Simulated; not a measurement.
# KLuO2, r2SCAN with spin-orbit coupling: a self-consistent calculation at fixed positions

Program: an electronic-structure code (development build), plane waves with its own PAW datasets. The cell is a known structure type with other elements put in, at an estimated volume. It was generated, and needn't be a real material.

## Input

Lengths are in Å, energies in eV and positions fractional. Keys for the starting density, mixing and convergence are left out.

```yaml
crystal:
  lattice:
    - [3.328906, 0.0, 0.0]
    - [-1.664453, 2.882921, 0.0]
    - [0.0, -1.921944, 6.249855]
  atoms:
    - { symbol: K, position: [0.0, 0.0, 0.0] }
    - { symbol: Lu, position: [0.5, 0.0, 0.5] }
    - { symbol: O, position: [0.223, 0.446, 0.669] }
    - { symbol: O, position: [0.777, 0.554, 0.331] }
kpoints:
  mp_grid: { grid: [6, 6, 3], shift: [0.0, 0.5, 0.5] }
magnetization:
  noncollinear: true
  spin_orbit: true
scf:
  occupations: { method: methfessel_paxton, width: 0.0261 }
hamiltonian:
  pseudopotentials: { kind: paw_fr }
  xc: r2scan
basis:
  ecutwfc: 500
```

## Result

- Free energy: -17404.6691 eV per cell, -4351.1673 eV per atom (its zero depends on the PAW datasets)
- Energy extrapolated to zero smearing: -17404.6691 eV per cell
- Valence electrons: 46
- k-points at the start of the run: 33
- Spin: spinor wavefunctions, with every site's spin moment under 0.01 μB

Electrons near each atom are the smooth valence density's integral over a sphere (radii in Å: K 1.40, Lu 1.40, O 0.95). The spheres may overlap, only waves up to 11 Å⁻¹ are summed, and the values aren't ionic charges.

| Atom | Electrons |
|---|---|
| K 1 | 7.91 |
| Lu 2 | 23.30 |
| O 3 | 5.77 |
| O 4 | 5.77 |

Long-wave Fourier components of the smooth valence density, as its integral over the cell times exp(-iG·r), in electrons:

| h k l | d, Å | Re | Im |
|---|---|---|---|
| 0 0 1 | 6.250 | -20.5 | 0.00 |
| 0 0 2 | 3.125 | 17.8 | 0.00 |
| 1 0 0 | 2.849 | -10.4 | 0.00 |
| 1 -1 0 | 2.849 | -10.4 | 0.00 |
| 0 1 -1 | 2.849 | -10.4 | 0.00 |
| 0 1 0 | 2.756 | 12.8 | 0.00 |
| 1 0 -1 | 2.756 | 12.8 | 0.00 |
| 1 -1 1 | 2.756 | 12.8 | 0.00 |
| 0 1 -2 | 2.456 | 25.4 | 0.00 |
| 1 0 1 | 2.456 | 25.4 | 0.00 |
| 1 -1 -1 | 2.456 | 25.4 | 0.00 |
| 0 1 1 | 2.286 | -5.21 | 0.00 |
| 1 0 -2 | 2.286 | -5.21 | 0.00 |
| 1 -1 2 | 2.286 | -5.21 | 0.00 |

This state isn't known to be the ground state.
